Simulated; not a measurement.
# CaTiO3, a composed functional: a self-consistent calculation at fixed positions

Program: an electronic-structure code (development build), plane waves with its own PAW datasets. The cell matches entry 1011210 of the Crystallography Open Database, at 0.967 times its volume per atom.

## Input

Lengths are in Å, energies in eV and positions fractional. Keys for the starting density, mixing and convergence are left out.

```yaml
crystal:
  lattice:
    - [2.62143282, 2.65307592, 0.0]
    - [2.62143282, -2.65307592, 0.0]
    - [0.0, 0.0, -3.7348743]
  atoms:
    - { symbol: Ca, position: [0.5, 0.5, 0.0] }
    - { symbol: Ti, position: [0.0, 0.0, 0.5], spin: 1.0 }
    - { symbol: O, position: [0.0, 0.0, 0.0] }
    - { symbol: O, position: [0.5, 0.0, 0.5] }
    - { symbol: O, position: [0.0, 0.5, 0.5] }
kpoints:
  mp_grid: { grid: [3, 3, 3], shift: [0, 0, 0] }
magnetization:
  spin_polarized: true
scf:
  occupations: { method: fermi_dirac }
hamiltonian:
  pseudopotentials: { kind: paw }
  xc:
    exchange: pbe
    correlation: pbe
    exx: { coeff: 0.277, omega: 0.261 }
basis:
  ecutwfc: 420
```

## Result

The hybrid ran on the mesh above. Its free energy and density were then corrected to a 5×5×5 mesh, by adding the change that a PBE run showed between the two meshes.

- Free energy: -6026.4844 eV per cell, -1205.2969 eV per atom (its zero depends on the PAW datasets)
- Valence electrons: 40
- k-points at the start of the run: 8
- Spin: collinear, with every site's spin moment under 0.01 μB

Electrons near each atom are the smooth valence density's integral over a sphere (radii in Å: Ca 1.40, Ti 1.40, O 0.95). The spheres may overlap, only waves up to 11 Å⁻¹ are summed, and the values aren't ionic charges.

| Atom | Electrons |
|---|---|
| Ca 1 | 8.41 |
| Ti 2 | 12.97 |
| O 3 | 5.88 |
| O 4 | 5.88 |
| O 5 | 5.88 |

Long-wave Fourier components of the smooth valence density, as the integral over the cell of the density times exp(-iG·r), in electrons:

| h k l | d, Å | Re | Im |
|---|---|---|---|
| 0 0 1 | 3.735 | -6.80 | 0.00 |
| 0 1 0 | 3.729 | 6.80 | 0.00 |
| 1 0 0 | 3.729 | 6.80 | 0.00 |
| 1 -1 0 | 2.653 | 7.24 | 0.00 |
| 0 1 1 | 2.639 | -7.20 | 0.00 |
| 0 1 -1 | 2.639 | -7.20 | 0.00 |
| 1 0 1 | 2.639 | -7.20 | 0.00 |
| 1 0 -1 | 2.639 | -7.20 | 0.00 |
| 1 1 0 | 2.621 | 7.16 | 0.00 |
| 1 -1 1 | 2.163 | 9.01 | 0.00 |
| 1 -1 -1 | 2.163 | 9.01 | 0.00 |
| 1 1 1 | 2.146 | 8.91 | 0.00 |
| 1 1 -1 | 2.146 | 8.91 | 0.00 |
| 0 0 2 | 1.867 | 15.9 | 0.00 |

This state isn't known to be the ground state. A hybrid can settle in a wrong state on a partly filled d or f shell, so these values are doubtful.
